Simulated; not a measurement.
# Ru2Pr2Si2SnOYb3, a composed functional: a self-consistent calculation at fixed positions

Program: an electronic-structure code (development build), plane waves with its own PAW datasets. The cell is a stack of two films. It was generated, and needn't be a real material.

## Input

Lengths are in Å, energies in eV and positions fractional. Keys for the starting density, mixing and convergence are left out.

```yaml
crystal:
  lattice:
    - [5.808713, -0.133262, 0.096563]
    - [0.10269, -4.46083, -0.061844]
    - [0.159946, 0.132935, 9.838432]
  atoms:
    - { symbol: Ru, position: [0.733189, 0.560201, 0.352338] }
    - { symbol: Ru, position: [0.7228, 0.057831, 0.119544] }
    - { symbol: Pr, position: [0.400499, 0.555142, 0.120051] }
    - { symbol: Pr, position: [0.056518, 0.072551, 0.354117] }
    - { symbol: Si, position: [0.898217, 0.547684, 0.123856] }
    - { symbol: Si, position: [0.561587, 0.056188, 0.341952] }
    - { symbol: Sn, position: [0.237795, 0.856556, 0.828701] }
    - { symbol: O, position: [0.752342, 0.381876, 0.608099] }
    - { symbol: Yb, position: [0.740909, 0.90412, 0.61341] }
    - { symbol: Yb, position: [0.236509, 0.347574, 0.608586] }
    - { symbol: Yb, position: [0.742174, 0.364512, 0.834581] }
kpoints:
  mp_grid: { grid: [3, 4, 2], shift: [0.5, 0.0, 0.0] }
magnetization:
  spin_polarized: false
scf:
  occupations: { method: fermi_dirac }
  lower_state_search: "off"
hamiltonian:
  pseudopotentials: { kind: paw }
  xc: { exchange: rpw86, correlation: pbe }
basis:
  ecutwfc: 420
```

## Result

- Free energy: -75367.3131 eV per cell, -6851.5739 eV per atom (its zero depends on the PAW datasets)
- Energy extrapolated to zero smearing: -75366.7845 eV per cell
- Valence electrons: 158
- k-points at the start of the run: 14
- Spin: not polarised

Electrons near each atom are the smooth valence density's integral over a sphere (radii in Å: Ru 1.40, Pr 1.40, Si 1.40, Sn 1.40, O 0.95, Yb 1.40). The spheres may overlap, only waves up to 11 Å⁻¹ are summed, and the values aren't ionic charges.

| Atom | Electrons |
|---|---|
| Ru 1 | 15.28 |
| Ru 2 | 15.28 |
| Pr 3 | 10.52 |
| Pr 4 | 10.60 |
| Si 5 | 3.63 |
| Si 6 | 3.74 |
| Sn 7 | 12.25 |
| O 8 | 5.67 |
| Yb 9 | 22.28 |
| Yb 10 | 22.06 |
| Yb 11 | 22.10 |

Long-wave Fourier components of the smooth valence density, as its integral over the cell times exp(-iG·r), in electrons:

| h k l | d, Å | Re | Im |
|---|---|---|---|
| 0 0 1 | 9.831 | -17.8 | 18.9 |
| 1 0 0 | 5.802 | -2.38 | 35.9 |
| 1 0 1 | 5.072 | -5.82 | 3.11 |
| 1 0 -1 | 4.924 | -12.8 | -0.38 |
| 0 0 2 | 4.916 | -13.4 | -19.2 |
| 0 1 0 | 4.456 | -5.53 | -15.7 |
| 0 1 -1 | 4.103 | -10.9 | 5.97 |
| 0 1 1 | 4.016 | 8.72 | -1.56 |
| 1 0 2 | 3.815 | -4.83 | 3.78 |
| 1 0 -2 | 3.689 | 2.77 | -15.4 |
| 1 1 0 | 3.616 | 6.43 | 0.81 |
| 1 -1 0 | 3.457 | 7.41 | 9.19 |
| 1 1 -1 | 3.396 | 34.3 | -4.25 |
| 1 1 1 | 3.392 | 31.0 | -6.49 |

This state isn't known to be the ground state.
